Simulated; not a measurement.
# Se2Li2Hf2, PBE: a self-consistent calculation at fixed positions

Program: an electronic-structure code (development build), plane waves with its own PAW datasets. The cell is a known structure type with other elements put in, then strained and with its atoms displaced. It was generated, and needn't be a real material.

## Input

Lengths are in Å, energies in eV and positions fractional. Keys for the starting density, mixing and convergence are left out.

```yaml
crystal:
  lattice:
    - [3.500846, -0.032992, 0.031989]
    - [-0.032992, 3.468281, 0.014108]
    - [0.071086, 0.031351, 7.730728]
  atoms:
    - { symbol: Se, position: [0.030921, 0.52272, 0.612367] }
    - { symbol: Se, position: [0.460349, 0.066098, 0.372212] }
    - { symbol: Li, position: [0.002648, 0.929138, 0.014363] }
    - { symbol: Li, position: [0.545004, 0.551772, 0.016759] }
    - { symbol: Hf, position: [0.051239, 0.505623, 0.262108] }
    - { symbol: Hf, position: [0.573392, 0.982592, 0.719599] }
kpoints:
  mp_grid: { grid: [5, 5, 3], shift: [0.5, 0.0, 0.0] }
magnetization:
  spin_polarized: false
scf:
  occupations: { method: fermi_dirac }
  lower_state_search: "off"
hamiltonian:
  pseudopotentials: { kind: paw }
  xc: pbe
basis:
  ecutwfc: 420
```

## Result

- Free energy: -42788.6562 eV per cell, -7131.4427 eV per atom (its zero depends on the PAW datasets)
- Energy extrapolated to zero smearing: -42788.5757 eV per cell
- Valence electrons: 90
- k-points at the start of the run: 38
- Spin: not polarised

Electrons near each atom are the smooth valence density's integral over a sphere (radii in Å: Se 1.40, Li 1.40, Hf 1.40). The spheres may overlap, only waves up to 11 Å⁻¹ are summed, and the values aren't ionic charges.

| Atom | Electrons |
|---|---|
| Se 1 | 15.54 |
| Se 2 | 15.60 |
| Li 3 | 3.19 |
| Li 4 | 3.19 |
| Hf 5 | 24.47 |
| Hf 6 | 24.26 |

Long-wave Fourier components of the smooth valence density, as its integral over the cell times exp(-iG·r), in electrons:

| h k l | d, Å | Re | Im |
|---|---|---|---|
| 0 0 1 | 7.730 | -22.7 | -1.98 |
| 0 0 2 | 3.865 | -32.6 | -5.11 |
| 1 0 0 | 3.500 | 1.29 | -2.29 |
| 0 1 0 | 3.468 | -1.15 | 1.16 |
| 1 0 1 | 3.211 | -13.2 | -14.9 |
| 0 1 1 | 3.174 | -6.31 | 23.9 |
| 1 0 -1 | 3.166 | 15.2 | 20.8 |
| 0 1 -1 | 3.154 | 4.71 | -17.9 |
| 1 0 2 | 2.618 | 4.39 | -12.9 |
| 0 1 2 | 2.592 | 5.35 | 9.83 |
| 0 0 3 | 2.576 | 27.8 | 2.98 |
| 1 0 -2 | 2.571 | -3.85 | 10.1 |
| 0 1 -2 | 2.570 | -7.03 | -10.9 |
| 1 -1 0 | 2.487 | -41.0 | 6.36 |

This state isn't known to be the ground state.
